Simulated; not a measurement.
# Ag8Hg2Sn2Ge4, PBE: a self-consistent calculation at fixed positions

Program: an electronic-structure code (development build), plane waves with its own PAW datasets. The cell is a known structure type with other elements put in, at an estimated volume. It was generated, and needn't be a real material.

## Input

Lengths are in Å, energies in eV and positions fractional. Keys for the starting density, mixing and convergence are left out.

```yaml
crystal:
  lattice:
    - [7.987575, 0.0, 0.0]
    - [0.0, 6.929299, 0.0]
    - [0.0, 0.0, 6.598978]
  atoms:
    - { symbol: Ag, position: [0.0, 0.637, 0.148] }
    - { symbol: Ag, position: [0.5, 0.363, 0.648] }
    - { symbol: Hg, position: [0.0, 0.6398, 0.53] }
    - { symbol: Hg, position: [0.5, 0.3602, 0.03] }
    - { symbol: Ag, position: [0.256, 0.178, 0.13] }
    - { symbol: Ag, position: [0.244, 0.822, 0.63] }
    - { symbol: Ag, position: [0.744, 0.178, 0.13] }
    - { symbol: Ag, position: [0.756, 0.822, 0.63] }
    - { symbol: Sn, position: [0.0, 0.339, 0.03] }
    - { symbol: Sn, position: [0.5, 0.661, 0.53] }
    - { symbol: Ge, position: [0.2505, 0.1579, 0.502] }
    - { symbol: Ge, position: [0.2495, 0.8421, 0.002] }
    - { symbol: Ge, position: [0.7495, 0.1579, 0.502] }
    - { symbol: Ge, position: [0.7505, 0.8421, 0.002] }
    - { symbol: Ag, position: [0.0, 0.32, 0.663] }
    - { symbol: Ag, position: [0.5, 0.68, 0.163] }
kpoints:
  mp_grid: { grid: [3, 3, 3], shift: [0.5, 0.0, 0.5] }
magnetization:
  spin_polarized: false
scf:
  occupations: { method: fermi_dirac, width: 0.0112 }
  lower_state_search: "off"
hamiltonian:
  pseudopotentials: { kind: paw }
  xc: pbe
basis:
  ecutwfc: 420
```

## Result

- Free energy: -117563.8434 eV per cell, -7347.7402 eV per atom (its zero depends on the PAW datasets)
- Energy extrapolated to zero smearing: -117563.8410 eV per cell
- Valence electrons: 276
- k-points at the start of the run: 8
- Spin: not polarised

Electrons near each atom are the smooth valence density's integral over a sphere (radii in Å: Ag 1.40, Hg 1.40, Sn 1.40, Ge 1.40). The spheres may overlap, only waves up to 11 Å⁻¹ are summed, and the values aren't ionic charges.

| Atom | Electrons |
|---|---|
| Ag 1 | 18.47 |
| Ag 2 | 18.47 |
| Hg 3 | 19.00 |
| Hg 4 | 19.00 |
| Ag 5 | 18.45 |
| Ag 6 | 18.45 |
| Ag 7 | 18.45 |
| Ag 8 | 18.45 |
| Sn 9 | 12.83 |
| Sn 10 | 12.83 |
| Ge 11 | 12.87 |
| Ge 12 | 12.87 |
| Ge 13 | 12.87 |
| Ge 14 | 12.87 |
| Ag 15 | 18.44 |
| Ag 16 | 18.44 |

Long-wave Fourier components of the smooth valence density, as its integral over the cell times exp(-iG·r), in electrons:

| h k l | d, Å | Re | Im |
|---|---|---|---|
| 0 1 0 | 6.929 | -15.3 | 0.00 |
| 1 1 0 | 5.234 | 0.00 | 4.23 |
| 1 -1 0 | 5.234 | 0.00 | -4.23 |
| 1 0 1 | 5.087 | -9.70 | 5.53 |
| 1 0 -1 | 5.087 | -9.70 | -5.53 |
| 0 1 1 | 4.779 | -5.47 | -13.3 |
| 0 1 -1 | 4.779 | 5.47 | -13.3 |
| 1 1 1 | 4.101 | 2.92 | 3.85 |
| 1 1 -1 | 4.101 | 2.92 | -3.85 |
| 1 -1 1 | 4.101 | 2.92 | 3.85 |
| 1 -1 -1 | 4.101 | 2.92 | -3.85 |
| 2 0 0 | 3.994 | 6.08 | 0.00 |
| 0 2 0 | 3.465 | -85.4 | 0.00 |
| 2 1 0 | 3.460 | -104 | 0.00 |

This state isn't known to be the ground state.
